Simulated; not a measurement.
# Cs2O6YRb, PBE: a self-consistent calculation at fixed positions

Program: an electronic-structure code (development build), plane waves with its own PAW datasets. The cell is a known structure type with other elements put in, at an estimated volume. It was generated, and needn't be a real material.

## Input

Lengths are in Å, energies in eV and positions fractional. Keys for the starting density, mixing and convergence are left out.

```yaml
crystal:
  lattice:
    - [0.0, 4.718718, 4.718718]
    - [4.718718, 0.0, 4.718718]
    - [4.718718, 4.718718, 0.0]
  atoms:
    - { symbol: Cs, position: [0.25, 0.25, 0.25] }
    - { symbol: Cs, position: [0.75, 0.75, 0.75] }
    - { symbol: O, position: [0.78, 0.22, 0.22] }
    - { symbol: O, position: [0.22, 0.78, 0.22] }
    - { symbol: O, position: [0.22, 0.78, 0.78] }
    - { symbol: O, position: [0.78, 0.22, 0.78] }
    - { symbol: O, position: [0.22, 0.22, 0.78] }
    - { symbol: O, position: [0.78, 0.78, 0.22] }
    - { symbol: "Y", position: [0.0, 0.0, 0.0] }
    - { symbol: Rb, position: [0.5, 0.5, 0.5] }
kpoints:
  mp_grid: { grid: [4, 4, 4], shift: [0.0, 0.0, 0.0] }
magnetization:
  spin_polarized: false
scf:
  occupations: { method: fermi_dirac }
  lower_state_search: "off"
hamiltonian:
  pseudopotentials: { kind: paw }
  xc: pbe
basis:
  ecutwfc: 420
```

## Result

- Free energy: -21854.6782 eV per cell, -2185.4678 eV per atom (its zero depends on the PAW datasets)
- Energy extrapolated to zero smearing: -21854.3204 eV per cell
- Valence electrons: 74
- k-points at the start of the run: 8
- Spin: not polarised

Electrons near each atom are the smooth valence density's integral over a sphere (radii in Å: Cs 1.40, O 0.95, Y 1.40, Rb 1.40). The spheres may overlap, only waves up to 11 Å⁻¹ are summed, and the values aren't ionic charges.

| Atom | Electrons |
|---|---|
| Cs 1 | 6.70 |
| Cs 2 | 6.70 |
| O 3 | 5.42 |
| O 4 | 5.42 |
| O 5 | 5.42 |
| O 6 | 5.42 |
| O 7 | 5.42 |
| O 8 | 5.42 |
| Y 9 | 9.76 |
| Rb 10 | 7.52 |

Long-wave Fourier components of the smooth valence density, as its integral over the cell times exp(-iG·r), in electrons:

| h k l | d, Å | Re | Im |
|---|---|---|---|
| 0 1 0 | 5.449 | 7.83 | 0.00 |
| 1 0 0 | 5.449 | 7.83 | 0.00 |
| 1 1 1 | 5.449 | 7.83 | 0.00 |
| 0 0 1 | 5.449 | 7.83 | 0.00 |
| 0 1 1 | 4.719 | 14.5 | 0.00 |
| 1 0 1 | 4.719 | 14.5 | 0.00 |
| 1 1 0 | 4.719 | 14.5 | 0.00 |
| 1 2 1 | 3.337 | 9.82 | 0.00 |
| 1 -1 0 | 3.337 | 9.82 | 0.00 |
| 2 1 1 | 3.337 | 9.82 | 0.00 |
| 0 1 -1 | 3.337 | 9.82 | 0.00 |
| 1 0 -1 | 3.337 | 9.82 | 0.00 |
| 1 1 2 | 3.337 | 9.82 | 0.00 |
| 0 2 1 | 2.845 | -0.29 | 0.00 |

This state isn't known to be the ground state.
